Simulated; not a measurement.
# BeO4, PBE: a self-consistent calculation at fixed positions

Program: an electronic-structure code (development build), plane waves with its own PAW datasets. The system is an isolated atom, molecule or cluster in a periodic box.

## Input

Lengths are in Å, energies in eV and positions fractional. Keys for the starting density, mixing and convergence are left out.

```yaml
crystal:
  lattice:
    - [9.112835, 0.0, 0.0]
    - [0.0, 9.223541, 0.0]
    - [0.0, 0.0, 9.381393]
  atoms:
    - { symbol: Be, position: [0.484227332, 0.471503738, 0.511182332] }
    - { symbol: O, position: [0.411758227, 0.404199127, 0.617650995] }
    - { symbol: O, position: [0.606383087, 0.38889251, 0.477124961] }
    - { symbol: O, position: [0.523203545, 0.61110749, 0.533946335] }
    - { symbol: O, position: [0.393616913, 0.465327339, 0.382349005] }
kpoints:
  mp_grid: { grid: [1, 1, 1], shift: [0.0, 0.0, 0.0] }
magnetization:
  spin_polarized: false
scf:
  occupations: { method: fermi_dirac }
  lower_state_search: "off"
hamiltonian:
  pseudopotentials: { kind: paw }
  xc: pbe
basis:
  ecutwfc: 420
```

## Result

- Free energy: -2345.6374 eV per cell, -469.1275 eV per atom (its zero depends on the PAW datasets)
- Energy extrapolated to zero smearing: -2345.4544 eV per cell
- Valence electrons: 26
- k-points at the start of the run: 1
- Spin: not polarised

Electrons near each atom are the smooth valence density's integral over a sphere (radii in Å: Be 1.31, O 0.95). The spheres may overlap, only waves up to 11 Å⁻¹ are summed, and the values aren't ionic charges.

| Atom | Electrons |
|---|---|
| Be 1 | 8.94 |
| O 2 | 5.36 |
| O 3 | 5.32 |
| O 4 | 5.36 |
| O 5 | 5.27 |

Long-wave Fourier components of the smooth valence density, as its integral over the cell times exp(-iG·r), in electrons:

| h k l | d, Å | Re | Im |
|---|---|---|---|
| 0 0 1 | 9.381 | -21.6 | 0.53 |
| 0 1 0 | 9.223 | -20.9 | -4.84 |
| 1 0 0 | 9.113 | -21.4 | -2.37 |
| 0 1 1 | 6.577 | 17.3 | 3.70 |
| 0 1 -1 | 6.577 | 17.2 | 3.33 |
| 1 0 1 | 6.537 | 17.9 | -0.29 |
| 1 0 -1 | 6.537 | 17.9 | 1.53 |
| 1 1 0 | 6.482 | 16.4 | 5.82 |
| 1 -1 0 | 6.482 | 17.9 | -0.44 |
| 1 1 1 | 5.333 | -13.8 | -4.04 |
| 1 1 -1 | 5.333 | -14.5 | -2.46 |
| 1 -1 1 | 5.333 | -14.0 | 2.29 |
| 1 -1 -1 | 5.333 | -14.8 | -0.31 |
| 0 0 2 | 4.691 | 11.9 | -0.87 |

This state isn't known to be the ground state.
